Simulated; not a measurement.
# F6NaBeTlRh, LDA: a self-consistent calculation at fixed positions

Program: an electronic-structure code (development build), plane waves with its own PAW datasets. The cell is a crystal's, with a point defect. It was generated, and needn't be a real material.

## Input

Lengths are in Å, energies in eV and positions fractional. Keys for the starting density, mixing and convergence are left out.

```yaml
crystal:
  lattice:
    - [-0.02686, 4.207858, 4.210651]
    - [4.068229, 0.110293, 4.073498]
    - [4.09941, 4.101886, 0.079112]
  atoms:
    - { symbol: F, position: [0.767928, 0.262304, 0.236072] }
    - { symbol: F, position: [0.255428, 0.754021, 0.217565] }
    - { symbol: F, position: [0.23412, 0.75837, 0.760172] }
    - { symbol: F, position: [0.764191, 0.228109, 0.775936] }
    - { symbol: F, position: [0.211819, 0.270296, 0.774856] }
    - { symbol: F, position: [0.762712, 0.778627, 0.237174] }
    - { symbol: Na, position: [0.506635, 0.512782, 0.479834] }
    - { symbol: Be, position: [0.207747, 0.261664, 0.255513] }
    - { symbol: Tl, position: [0.758279, 0.761605, 0.746589] }
    - { symbol: Rh, position: [0.0231, 0.982587, 0.985597] }
kpoints:
  mp_grid: { grid: [4, 4, 4], shift: [0.5, 0.0, 0.5] }
magnetization:
  spin_polarized: false
scf:
  occupations: { method: fermi_dirac }
  lower_state_search: "off"
hamiltonian:
  pseudopotentials: { kind: paw }
  xc: lda
basis:
  ecutwfc: 420
```

## Result

- Free energy: -23739.9759 eV per cell, -2373.9976 eV per atom (its zero depends on the PAW datasets)
- Energy extrapolated to zero smearing: -23739.9315 eV per cell
- Valence electrons: 83
- k-points at the start of the run: 32
- Spin: not polarised

Electrons near each atom are the smooth valence density's integral over a sphere (radii in Å: F 0.96, Na 1.40, Be 1.31, Tl 1.40, Rh 1.40). The spheres may overlap, only waves up to 11 Å⁻¹ are summed, and the values aren't ionic charges.

| Atom | Electrons |
|---|---|
| F 1 | 6.64 |
| F 2 | 6.70 |
| F 3 | 6.72 |
| F 4 | 6.68 |
| F 5 | 6.67 |
| F 6 | 6.69 |
| Na 7 | 8.79 |
| Be 8 | 0.82 |
| Tl 9 | 11.14 |
| Rh 10 | 17.04 |

Long-wave Fourier components of the smooth valence density, as its integral over the cell times exp(-iG·r), in electrons:

| h k l | d, Å | Re | Im |
|---|---|---|---|
| 1 0 0 | 4.837 | 10.3 | 7.47 |
| 1 1 1 | 4.795 | 6.77 | -8.25 |
| 0 0 1 | 4.673 | 10.4 | 9.03 |
| 0 1 0 | 4.626 | 7.63 | 10.8 |
| 1 1 0 | 4.098 | 23.0 | -0.42 |
| 0 1 1 | 4.097 | 22.3 | 2.69 |
| 1 0 1 | 4.095 | 23.1 | 1.14 |
| 2 1 1 | 2.976 | 13.5 | -2.03 |
| 1 0 -1 | 2.918 | 13.2 | -5.83 |
| 1 1 2 | 2.899 | 13.2 | 0.40 |
| 1 -1 0 | 2.894 | 12.4 | 0.96 |
| 1 2 1 | 2.877 | 13.1 | 4.91 |
| 0 1 -1 | 2.823 | 12.9 | -1.73 |
| 2 1 0 | 2.517 | 0.34 | -6.21 |

This state isn't known to be the ground state.
